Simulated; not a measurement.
# Rb2NaCrF6, r2SCAN: a self-consistent calculation at fixed positions

Program: an electronic-structure code (development build), plane waves with its own PAW datasets. The cell is strained, with displaced atoms. It was generated, and needn't be a real material.

## Input

Lengths are in Å, energies in eV and positions fractional. Keys for the starting density, mixing and convergence are left out.

```yaml
crystal:
  lattice:
    - [-0.036505, 4.223688, 3.93101]
    - [4.195788, -0.140074, 4.034579]
    - [4.170947, 4.302416, -0.115233]
  atoms:
    - { symbol: Rb, position: [0.245682, 0.249162, 0.256753] }
    - { symbol: Rb, position: [0.748796, 0.745675, 0.749146] }
    - { symbol: Na, position: [0.501066, 0.499657, 0.496467] }
    - { symbol: Cr, position: [0.997708, 0.002935, 0.998012] }
    - { symbol: F, position: [0.765247, 0.237759, 0.228065] }
    - { symbol: F, position: [0.224758, 0.767559, 0.22888] }
    - { symbol: F, position: [0.231081, 0.768732, 0.767058] }
    - { symbol: F, position: [0.774962, 0.235323, 0.767522] }
    - { symbol: F, position: [0.223441, 0.230843, 0.774238] }
    - { symbol: F, position: [0.775803, 0.768062, 0.231361] }
kpoints:
  mp_grid: { grid: [4, 4, 4], shift: [0.5, 0.0, 0.0] }
magnetization:
  spin_polarized: false
scf:
  occupations: { method: gaussian, width: 0.1079 }
  lower_state_search: "off"
hamiltonian:
  pseudopotentials: { kind: paw }
  xc: r2scan
basis:
  ecutwfc: 500
```

## Result

- Free energy: -16296.8023 eV per cell, -1629.6802 eV per atom (its zero depends on the PAW datasets)
- Energy extrapolated to zero smearing: -16296.7220 eV per cell
- Valence electrons: 83
- k-points at the start of the run: 32
- Spin: not polarised

Electrons near each atom are the smooth valence density's integral over a sphere (radii in Å: Rb 1.40, Na 1.40, Cr 1.40, F 0.96). The spheres may overlap, only waves up to 11 Å⁻¹ are summed, and the values aren't ionic charges.

| Atom | Electrons |
|---|---|
| Rb 1 | 7.48 |
| Rb 2 | 7.48 |
| Na 3 | 8.47 |
| Cr 4 | 14.31 |
| F 5 | 6.75 |
| F 6 | 6.74 |
| F 7 | 6.75 |
| F 8 | 6.74 |
| F 9 | 6.78 |
| F 10 | 6.77 |

Long-wave Fourier components of the smooth valence density, as the integral over the cell of the density times exp(-iG·r), in electrons:

| h k l | d, Å | Re | Im |
|---|---|---|---|
| 0 1 0 | 4.935 | 7.74 | -0.25 |
| 0 0 1 | 4.900 | 8.38 | -0.02 |
| 1 0 0 | 4.775 | 9.38 | 0.24 |
| 1 1 1 | 4.722 | 9.63 | -0.04 |
| 1 0 1 | 4.328 | 19.7 | 0.43 |
| 0 1 1 | 4.201 | 19.5 | 0.06 |
| 1 1 0 | 4.036 | 19.8 | -0.74 |
| 1 -1 0 | 3.037 | 13.9 | -0.21 |
| 0 1 -1 | 3.032 | 13.9 | -0.53 |
| 1 1 2 | 2.993 | 13.9 | -0.28 |
| 1 0 -1 | 2.916 | 13.6 | -0.17 |
| 1 2 1 | 2.906 | 13.3 | 0.46 |
| 2 1 1 | 2.878 | 13.7 | 0.78 |
| 1 -1 1 | 2.635 | 0.03 | 0.24 |

This state isn't known to be the ground state. Spin polarisation was switched off, and a magnetic state may lie much lower.
